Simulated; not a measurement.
# Au10Ca2, PBE: a self-consistent calculation at fixed positions

Program: an electronic-structure code (development build), plane waves with its own PAW datasets. The cell is strained, with displaced atoms. It was generated, and needn't be a real material.

## Input

Lengths are in Å, energies in eV and positions fractional. Keys for the starting density, mixing and convergence are left out.

```yaml
crystal:
  lattice:
    - [-3.709016, -0.000479, 3.940558]
    - [3.738473, -0.043828, 3.970015]
    - [-0.043348, 8.128801, -0.044307]
  atoms:
    - { symbol: Au, position: [0.996079, 0.487759, 0.241633] }
    - { symbol: Au, position: [0.474695, 0.002845, 0.744961] }
    - { symbol: Ca, position: [0.989931, 0.006129, 0.000556] }
    - { symbol: Ca, position: [0.509618, 0.492802, 0.507849] }
    - { symbol: Au, position: [0.003759, 0.252226, 0.63174] }
    - { symbol: Au, position: [0.503802, 0.742146, 0.120899] }
    - { symbol: Au, position: [0.247796, 0.508081, 0.878332] }
    - { symbol: Au, position: [0.754064, 0.00318, 0.365162] }
    - { symbol: Au, position: [0.245166, 0.988621, 0.383796] }
    - { symbol: Au, position: [0.75528, 0.500521, 0.890081] }
    - { symbol: Au, position: [0.995371, 0.730137, 0.625447] }
    - { symbol: Au, position: [0.502448, 0.251672, 0.128666] }
kpoints:
  mp_grid: { grid: [4, 4, 3], shift: [0.5, 0.0, 0.0] }
magnetization:
  spin_polarized: false
scf:
  occupations: { method: fermi_dirac }
  lower_state_search: "off"
hamiltonian:
  pseudopotentials: { kind: paw }
  xc: pbe
basis:
  ecutwfc: 420
```

## Result

- Free energy: -135131.6955 eV per cell, -11260.9746 eV per atom (its zero depends on the PAW datasets)
- Energy extrapolated to zero smearing: -135131.6407 eV per cell
- Valence electrons: 210
- k-points at the start of the run: 24
- Spin: not polarised

Electrons near each atom are the smooth valence density's integral over a sphere (radii in Å: Au 1.40, Ca 1.40). The spheres may overlap, only waves up to 11 Å⁻¹ are summed, and the values aren't ionic charges.

| Atom | Electrons |
|---|---|
| Au 1 | 17.67 |
| Au 2 | 17.67 |
| Ca 3 | 8.41 |
| Ca 4 | 8.40 |
| Au 5 | 17.92 |
| Au 6 | 17.94 |
| Au 7 | 17.94 |
| Au 8 | 17.90 |
| Au 9 | 17.89 |
| Au 10 | 17.96 |
| Au 11 | 17.90 |
| Au 12 | 17.92 |

Long-wave Fourier components of the smooth valence density, as its integral over the cell times exp(-iG·r), in electrons:

| h k l | d, Å | Re | Im |
|---|---|---|---|
| 0 0 1 | 8.128 | 2.49 | -0.53 |
| 0 1 0 | 5.443 | -3.17 | -0.65 |
| 1 0 0 | 5.402 | 1.87 | -0.46 |
| 0 1 -1 | 4.556 | -28.9 | 12.7 |
| 1 0 1 | 4.500 | -21.3 | 15.0 |
| 1 0 -1 | 4.498 | -31.7 | -10.1 |
| 0 1 1 | 4.490 | -30.7 | -12.4 |
| 0 0 2 | 4.064 | -13.1 | -3.54 |
| 1 1 0 | 3.955 | -14.6 | -3.49 |
| 1 -1 0 | 3.724 | -16.5 | -1.72 |
| 1 1 -1 | 3.572 | -1.30 | 3.22 |
| 1 1 1 | 3.541 | 2.42 | -3.37 |
| 1 -1 1 | 3.400 | 3.13 | 1.09 |
| 1 -1 -1 | 3.371 | -1.88 | 4.00 |

This state isn't known to be the ground state.
